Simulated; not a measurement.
# Mg3Au2Gd3, a composed functional +U: a self-consistent calculation at fixed positions

Program: an electronic-structure code (development build), plane waves with its own PAW datasets. The cell is a crystal's, with a point defect. It was generated, and needn't be a real material.

## Input

Lengths are in Å, energies in eV and positions fractional. Keys for the starting density, mixing and convergence are left out.

```yaml
crystal:
  lattice:
    - [3.880706, 6.494022, -0.037929]
    - [-3.791491, 6.442514, 0.055649]
    - [-0.051065, 0.005583, 4.279715]
  atoms:
    - { symbol: Mg, position: [0.725669, 0.268736, 0.463866] }
    - { symbol: Mg, position: [0.254688, 0.956882, 0.514915] }
    - { symbol: Mg, position: [0.971234, 0.786972, 0.456732] }
    - { symbol: Au, position: [0.003317, 0.024311, 0.955191] }
    - { symbol: Au, position: [0.34149, 0.34626, 0.473983] }
    - { symbol: Gd, position: [0.363996, 0.612291, 0.944981] }
    - { symbol: Gd, position: [0.602246, 0.017176, 0.009287] }
    - { symbol: Gd, position: [0.011162, 0.403449, 0.028564] }
kpoints:
  mp_grid: { grid: [3, 3, 4], shift: [0.5, 0.5, 0.0] }
magnetization:
  spin_polarized: false
scf:
  occupations: { method: fermi_dirac }
hamiltonian:
  pseudopotentials: { kind: paw }
  xc: { exchange: { pbe: 0.79, slater: 0.21 }, correlation: vwn5 }
  hubbard:
    projectors: all-electron-ortho-atomic
    sites: [{ species: Au, l: d, u_eff: 7.74 }]
basis:
  ecutwfc: 420
```

## Result

- Free energy: -60139.8793 eV per cell, -7517.4849 eV per atom (its zero depends on the PAW datasets)
- Energy extrapolated to zero smearing: -60138.9263 eV per cell
- Valence electrons: 122
- k-points at the start of the run: 19
- Spin: not polarised

Electrons near each atom are the smooth valence density's integral over a sphere (radii in Å: Mg 1.40, Au 1.40, Gd 1.40). The spheres may overlap, only waves up to 11 Å⁻¹ are summed, and the values aren't ionic charges.

| Atom | Electrons |
|---|---|
| Mg 1 | 9.00 |
| Mg 2 | 9.04 |
| Mg 3 | 9.00 |
| Au 4 | 18.11 |
| Au 5 | 18.07 |
| Gd 6 | 15.90 |
| Gd 7 | 15.85 |
| Gd 8 | 15.85 |

Eigenvalues of the Hubbard occupation matrices (for one spin):

- Au 4 5d: 0.98 0.98 0.98 0.98 0.99
- Au 5 5d: 0.97 0.98 0.98 0.98 0.98

Long-wave Fourier components of the smooth valence density, as its integral over the cell times exp(-iG·r), in electrons:

| h k l | d, Å | Re | Im |
|---|---|---|---|
| 1 0 0 | 6.637 | 7.90 | -16.8 |
| 0 1 0 | 6.558 | 7.74 | -14.9 |
| 1 1 0 | 6.468 | 12.6 | 18.4 |
| 0 0 1 | 4.279 | 14.6 | -0.19 |
| 1 -1 0 | 3.835 | 0.84 | 12.3 |
| 2 1 0 | 3.781 | 1.71 | -19.9 |
| 1 2 0 | 3.737 | 9.01 | 7.37 |
| 1 0 -1 | 3.628 | 4.89 | 8.75 |
| 0 1 1 | 3.620 | 0.86 | 9.81 |
| 1 1 1 | 3.573 | 4.84 | -1.64 |
| 1 0 1 | 3.565 | 13.6 | 6.52 |
| 1 1 -1 | 3.564 | -3.75 | -20.2 |
| 0 1 -1 | 3.548 | 10.9 | 2.94 |
| 2 0 0 | 3.319 | 12.9 | 10.7 |

This state isn't known to be the ground state.
